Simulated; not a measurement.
# Ni6As6, LDA: a self-consistent calculation at fixed positions

Program: an electronic-structure code (development build), plane waves with its own PAW datasets. The cell matches entry 9010004 of the Crystallography Open Database, at 1.010 times its volume per atom.

## Input

Lengths are in Å, energies in eV and positions fractional. Keys for the starting density, mixing and convergence are left out.

```yaml
crystal:
  lattice:
    - [5.446653, 3.144639, 0.0]
    - [5.446653, -3.144639, 0.0]
    - [0.0, 0.0, -5.050927]
  atoms:
    - { symbol: Ni, position: [0.0104, 0.9896, 0.0005] }
    - { symbol: Ni, position: [0.9896, 0.0104, 0.5005] }
    - { symbol: Ni, position: [0.3337, 0.3329, 0.9997] }
    - { symbol: Ni, position: [0.6663, 0.6671, 0.4997] }
    - { symbol: Ni, position: [0.6671, 0.6663, 0.9997] }
    - { symbol: Ni, position: [0.3329, 0.3337, 0.4997] }
    - { symbol: As, position: [0.3333, 0.6667, 0.2581] }
    - { symbol: As, position: [0.6667, 0.3333, 0.7581] }
    - { symbol: As, position: [0.6666, 0.0, 0.246] }
    - { symbol: As, position: [0.3334, 0.0, 0.746] }
    - { symbol: As, position: [0.0, 0.3334, 0.246] }
    - { symbol: As, position: [0.0, 0.6666, 0.746] }
kpoints:
  mp_grid: { grid: [4, 4, 4], shift: [0.0, 0.0, 0.5] }
magnetization:
  spin_polarized: false
scf:
  occupations: { method: fermi_dirac, width: 0.0478 }
  lower_state_search: "off"
hamiltonian:
  pseudopotentials: { kind: paw }
  xc: lda
basis:
  ecutwfc: 420
```

## Result

- Free energy: -63286.1689 eV per cell, -5273.8474 eV per atom (its zero depends on the PAW datasets)
- Energy extrapolated to zero smearing: -63286.1380 eV per cell
- Valence electrons: 198
- k-points at the start of the run: 14
- Spin: not polarised

Electrons near each atom are the smooth valence density's integral over a sphere (radii in Å: Ni 1.38, As 1.40). The spheres may overlap, only waves up to 11 Å⁻¹ are summed, and the values aren't ionic charges.

| Atom | Electrons |
|---|---|
| Ni 1 | 18.03 |
| Ni 2 | 18.03 |
| Ni 3 | 18.04 |
| Ni 4 | 18.04 |
| Ni 5 | 18.04 |
| Ni 6 | 18.04 |
| As 7 | 14.23 |
| As 8 | 14.23 |
| As 9 | 14.23 |
| As 10 | 14.23 |
| As 11 | 14.23 |
| As 12 | 14.23 |

Long-wave Fourier components of the smooth valence density, as the integral over the cell of the density times exp(-iG·r), in electrons:

| h k l | d, Å | Re | Im |
|---|---|---|---|
| 0 1 0 | 5.447 | -0.06 | 0.00 |
| 1 0 0 | 5.447 | -0.06 | 0.00 |
| 1 1 0 | 5.447 | -0.04 | 0.00 |
| 0 1 1 | 3.704 | -0.01 | 0.38 |
| 0 1 -1 | 3.704 | 0.01 | 0.38 |
| 1 0 1 | 3.704 | 0.01 | -0.38 |
| 1 0 -1 | 3.704 | -0.01 | -0.38 |
| 1 -1 0 | 3.145 | 52.3 | 0.00 |
| 1 2 0 | 3.145 | 52.5 | 0.00 |
| 2 1 0 | 3.145 | 52.5 | 0.00 |
| 0 2 0 | 2.723 | -0.23 | 0.00 |
| 2 0 0 | 2.723 | -0.23 | 0.00 |
| 2 2 0 | 2.723 | 0.06 | 0.00 |
| 1 -1 1 | 2.670 | 47.9 | -3.64 |

This state isn't known to be the ground state. Spin polarisation was switched off, and a magnetic state may lie much lower.
